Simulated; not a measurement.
# Eu4O4, a composed functional +U: a self-consistent calculation at fixed positions

Program: an electronic-structure code (development build), plane waves with its own PAW datasets. The cell is strained, with displaced atoms. It was generated, and needn't be a real material.

## Input

Lengths are in Å, energies in eV and positions fractional. Keys for the starting density, mixing and convergence are left out.

```yaml
crystal:
  lattice:
    - [-2.537095, 2.42827, 5.10328]
    - [2.570408, -2.59096, 5.201282]
    - [2.576233, 2.532097, -0.032344]
  atoms:
    - { symbol: Eu, position: [0.981337, 0.991009, 0.973036], spin: 7.0 }
    - { symbol: Eu, position: [0.002965, 0.473, 0.450499], spin: 7.0 }
    - { symbol: Eu, position: [0.493517, 0.996164, 0.527727], spin: 7.0 }
    - { symbol: Eu, position: [0.502021, 0.505134, 0.982255], spin: 7.0 }
    - { symbol: O, position: [0.279991, 0.26855, 0.09675] }
    - { symbol: O, position: [0.244017, 0.755201, 0.516335] }
    - { symbol: O, position: [0.704297, 0.274285, 0.478377] }
    - { symbol: O, position: [0.761362, 0.76517, 0.038024] }
kpoints:
  mp_grid: { grid: [3, 3, 5], shift: [0.0, 0.0, 0.5] }
magnetization:
  spin_polarized: true
scf:
  occupations: { method: cold, width: 0.0209 }
hamiltonian:
  pseudopotentials: { kind: paw }
  xc:
    exchange: { pbe: { weight: 1.0, kappa: 1.013, mu: 0.2328 } }
    correlation: pbe
  hubbard:
    projectors: all-electron-ortho-atomic
    sites: [{ species: Eu, l: f, u_eff: 2.67 }]
basis:
  ecutwfc: 420
```

## Result

- Free energy: -37433.4143 eV per cell, -4679.1768 eV per atom (its zero depends on the PAW datasets)
- Energy extrapolated to zero smearing: -37433.4143 eV per cell
- Valence electrons: 92
- k-points at the start of the run: 23
- Spin: collinear
- Total spin moment of the cell: about 28.0 μB

Electrons near each atom are the smooth valence density's integral over a sphere (radii in Å: Eu 1.40, O 0.95). The spheres may overlap, only waves up to 11 Å⁻¹ are summed, and the values aren't ionic charges. The spin moments are the program's own, from other spheres that don't overlap.

| Atom | Electrons | Spin moment, μB |
|---|---|---|
| Eu 1 | 14.97 | 6.60 |
| Eu 2 | 15.02 | 6.49 |
| Eu 3 | 14.97 | 6.59 |
| Eu 4 | 14.99 | 6.56 |
| O 5 | 5.68 | -0.09 |
| O 6 | 5.63 | -0.09 |
| O 7 | 5.65 | -0.10 |
| O 8 | 5.65 | -0.09 |

Long-wave Fourier components of the smooth valence density, as its integral over the cell times exp(-iG·r), in electrons:

| h k l | d, Å | Re | Im |
|---|---|---|---|
| 0 1 0 | 5.955 | -0.63 | -0.72 |
| 1 0 0 | 5.804 | -2.17 | 0.86 |
| 1 1 0 | 5.150 | 0.28 | 2.20 |
| 0 0 1 | 3.611 | -0.53 | -2.58 |
| 1 -1 0 | 3.579 | 0.65 | 0.08 |
| 1 2 0 | 3.129 | 0.04 | 5.17 |
| 1 0 -1 | 3.101 | 1.56 | 6.50 |
| 0 1 1 | 3.094 | -3.37 | 8.59 |
| 0 1 -1 | 3.082 | 3.36 | -2.78 |
| 2 1 0 | 3.063 | -0.97 | 2.35 |
| 1 0 1 | 3.033 | 0.27 | -0.79 |
| 1 1 -1 | 2.982 | 20.6 | -2.88 |
| 0 2 0 | 2.977 | 20.6 | 7.74 |
| 1 1 1 | 2.932 | 21.2 | 11.7 |

This state isn't known to be the ground state.
